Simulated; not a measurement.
# N, PBE: a self-consistent calculation at fixed positions

Program: an electronic-structure code (development build), plane waves with its own PAW datasets. The system is an isolated atom, molecule or cluster in a periodic box.

## Input

Lengths are in Å, energies in eV and positions fractional. Keys for the starting density, mixing and convergence are left out.

```yaml
crystal:
  lattice:
    - [8.609953, 0.0, 0.0]
    - [0.0, 8.393041, 0.0]
    - [0.0, 0.0, 7.966452]
  atoms:
    - { symbol: "N", position: [0.5, 0.5, 0.5], spin: 3.0 }
kpoints:
  mp_grid: { grid: [1, 1, 1], shift: [0.0, 0.0, 0.0] }
magnetization:
  spin_polarized: true
scf:
  occupations: { method: fermi_dirac }
hamiltonian:
  pseudopotentials: { kind: paw }
  xc: pbe
basis:
  ecutwfc: 420
```

## Result

- Free energy: -378.7293 eV per cell, -378.7293 eV per atom (its zero depends on the PAW datasets)
- Energy extrapolated to zero smearing: -378.7293 eV per cell
- Valence electrons: 5
- k-points at the start of the run: 1
- Spin: collinear
- Total spin moment of the cell: about 3.0 μB

Electrons near each atom are the smooth valence density's integral over a sphere (radii in Å: N 1.02). The spheres may overlap, only waves up to 11 Å⁻¹ are summed, and the values aren't ionic charges. The spin moments are the program's own, from other spheres that don't overlap.

| Atom | Electrons | Spin moment, μB |
|---|---|---|
| N 1 | 4.03 | 3.00 |

Long-wave Fourier components of the smooth valence density, as its integral over the cell times exp(-iG·r), in electrons:

| h k l | d, Å | Re | Im |
|---|---|---|---|
| 1 0 0 | 8.610 | -4.70 | 0.00 |
| 0 1 0 | 8.393 | -4.69 | 0.00 |
| 0 0 1 | 7.966 | -4.66 | 0.00 |
| 1 1 0 | 6.010 | 4.42 | 0.00 |
| 1 -1 0 | 6.010 | 4.42 | 0.00 |
| 1 0 1 | 5.847 | 4.39 | 0.00 |
| 1 0 -1 | 5.847 | 4.39 | 0.00 |
| 0 1 1 | 5.778 | 4.38 | 0.00 |
| 0 1 -1 | 5.778 | 4.38 | 0.00 |
| 1 1 1 | 4.798 | -4.13 | 0.00 |
| 1 1 -1 | 4.798 | -4.13 | 0.00 |
| 1 -1 1 | 4.798 | -4.13 | 0.00 |
| 1 -1 -1 | 4.798 | -4.13 | 0.00 |
| 2 0 0 | 4.305 | 3.95 | 0.00 |

This state isn't known to be the ground state.
